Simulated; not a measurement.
# Nd2O12C6H6, a composed functional +U: a self-consistent calculation at fixed positions

Program: an electronic-structure code (development build), plane waves with its own PAW datasets. The cell is strained, with displaced atoms. It was generated, and needn't be a real material. It carries a charge of -1 e.

## Input

Lengths are in Å, energies in eV and positions fractional. Keys for the starting density, mixing and convergence are left out.

```yaml
crystal:
  lattice:
    - [5.292699, 3.093972, 1.437616]
    - [-5.217367, 2.995876, 1.364521]
    - [-0.019243, -6.16641, 5.777088]
  atoms:
    - { symbol: Nd, position: [0.389543, 0.395161, 0.406704], spin: 3.0 }
    - { symbol: Nd, position: [0.891188, 0.899045, 0.896002], spin: 3.0 }
    - { symbol: O, position: [0.972337, 0.972636, 0.227462], spin: 0.0 }
    - { symbol: O, position: [0.486921, 0.486268, 0.72683], spin: 0.0 }
    - { symbol: O, position: [0.357677, 0.100711, 0.100661], spin: 0.0 }
    - { symbol: O, position: [0.857176, 0.591933, 0.612308], spin: 0.0 }
    - { symbol: O, position: [0.117467, 0.381499, 0.121602], spin: 0.0 }
    - { symbol: O, position: [0.599853, 0.841241, 0.60677], spin: 0.0 }
    - { symbol: O, position: [0.459835, 0.056722, 0.458429], spin: 0.0 }
    - { symbol: O, position: [0.969759, 0.563205, 0.95948], spin: 0.0 }
    - { symbol: O, position: [0.682342, 0.659858, 0.264384], spin: 0.0 }
    - { symbol: O, position: [0.147304, 0.159945, 0.754973], spin: 0.0 }
    - { symbol: O, position: [0.053839, 0.462792, 0.460015], spin: 0.0 }
    - { symbol: O, position: [0.554582, 0.953429, 0.944562], spin: 0.0 }
    - { symbol: C, position: [0.089791, 0.545652, 0.088761], spin: 0.0 }
    - { symbol: C, position: [0.584246, 0.040606, 0.59116], spin: 0.0 }
    - { symbol: C, position: [0.850207, 0.851464, 0.315723], spin: 0.0 }
    - { symbol: C, position: [0.36005, 0.345707, 0.82347], spin: 0.0 }
    - { symbol: C, position: [0.541459, 0.099887, 0.097811], spin: 0.0 }
    - { symbol: C, position: [0.058033, 0.611574, 0.59265], spin: 0.0 }
    - { symbol: H, position: [0.205929, 0.724845, 0.213616], spin: 0.0 }
    - { symbol: H, position: [0.705635, 0.243562, 0.709223], spin: 0.0 }
    - { symbol: H, position: [0.950963, 0.958628, 0.459699], spin: 0.0 }
    - { symbol: H, position: [0.445947, 0.452602, 0.970539], spin: 0.0 }
    - { symbol: H, position: [0.728325, 0.203898, 0.214045], spin: 0.0 }
    - { symbol: H, position: [0.230317, 0.707815, 0.711364], spin: 0.0 }
kpoints:
  mp_grid: { grid: [4, 4, 3], shift: [0.0, 0.5, 0.0] }
magnetization:
  spin_polarized: true
scf:
  occupations: { method: fermi_dirac, width: 0.0987 }
hamiltonian:
  pseudopotentials: { kind: paw }
  xc: { exchange: r2scan, correlation: pbesol }
  hubbard:
    projectors: all-electron-ortho-atomic
    sites: [{ species: Nd, l: f, u_eff: 6.5 }]
total_charge: -1
basis:
  ecutwfc: 500
```

## Result

- Free energy: -23158.8889 eV per cell, -890.7265 eV per atom (its zero depends on the PAW datasets)
- Energy extrapolated to zero smearing: -23158.8579 eV per cell
- Valence electrons: 131
- k-points at the start of the run: 24
- Spin: collinear
- Total spin moment of the cell: about 7.0 μB

Electrons near each atom are the smooth valence density's integral over a sphere (radii in Å: Nd 1.40, O 0.95, C 1.06, H 0.66). The spheres may overlap, only waves up to 11 Å⁻¹ are summed, and the values aren't ionic charges. The spin moments are the program's own, from other spheres that don't overlap.

| Atom | Electrons | Spin moment, μB |
|---|---|---|
| Nd 1 | 11.70 | 3.61 |
| Nd 2 | 11.27 | 2.92 |
| O 3 | 5.99 | -0.01 |
| O 4 | 5.82 | -0.01 |
| O 5 | 6.15 | 0.00 |
| O 6 | 6.01 | -0.01 |
| O 7 | 6.17 | -0.01 |
| O 8 | 5.97 | -0.01 |
| O 9 | 5.98 | -0.01 |
| O 10 | 6.04 | 0.00 |
| O 11 | 6.25 | 0.00 |
| O 12 | 6.01 | 0.00 |
| O 13 | 5.98 | -0.01 |
| O 14 | 5.78 | -0.01 |
| C 15 | 5.96 | 0.00 |
| C 16 | 5.19 | 0.01 |
| C 17 | 6.08 | 0.00 |
| C 18 | 5.00 | 0.03 |
| C 19 | 5.29 | 0.00 |
| C 20 | 5.40 | 0.00 |
| H 21 | 0.81 | 0.00 |
| H 22 | 0.73 | 0.00 |
| H 23 | 0.84 | 0.00 |
| H 24 | 0.79 | 0.00 |
| H 25 | 0.77 | 0.00 |
| H 26 | 0.82 | 0.00 |

Long-wave Fourier components of the smooth valence density, as the integral over the cell of the density times exp(-iG·r), in electrons:

| h k l | d, Å | Re | Im |
|---|---|---|---|
| 0 0 1 | 7.826 | -1.23 | 0.84 |
| 1 0 0 | 5.398 | 0.22 | -0.17 |
| 1 0 -1 | 5.328 | 17.7 | 1.82 |
| 0 1 0 | 5.292 | -1.20 | 1.53 |
| 1 -1 0 | 5.254 | 16.4 | -0.08 |
| 0 1 -1 | 5.242 | 17.9 | 0.22 |
| 1 -1 1 | 4.371 | -1.61 | -0.06 |
| 1 -1 -1 | 4.353 | -0.22 | -0.44 |
| 0 0 2 | 3.913 | 6.10 | -0.90 |
| 1 0 1 | 3.891 | 7.02 | -2.17 |
| 0 1 1 | 3.844 | 7.77 | 0.16 |
| 1 0 -2 | 3.813 | -1.25 | -1.89 |
| 0 1 -2 | 3.787 | -0.98 | -2.44 |
| 1 1 -1 | 3.350 | -2.55 | 0.09 |

This state isn't known to be the ground state. An open f shell has many self-consistent states, and a run often ends in a higher one.
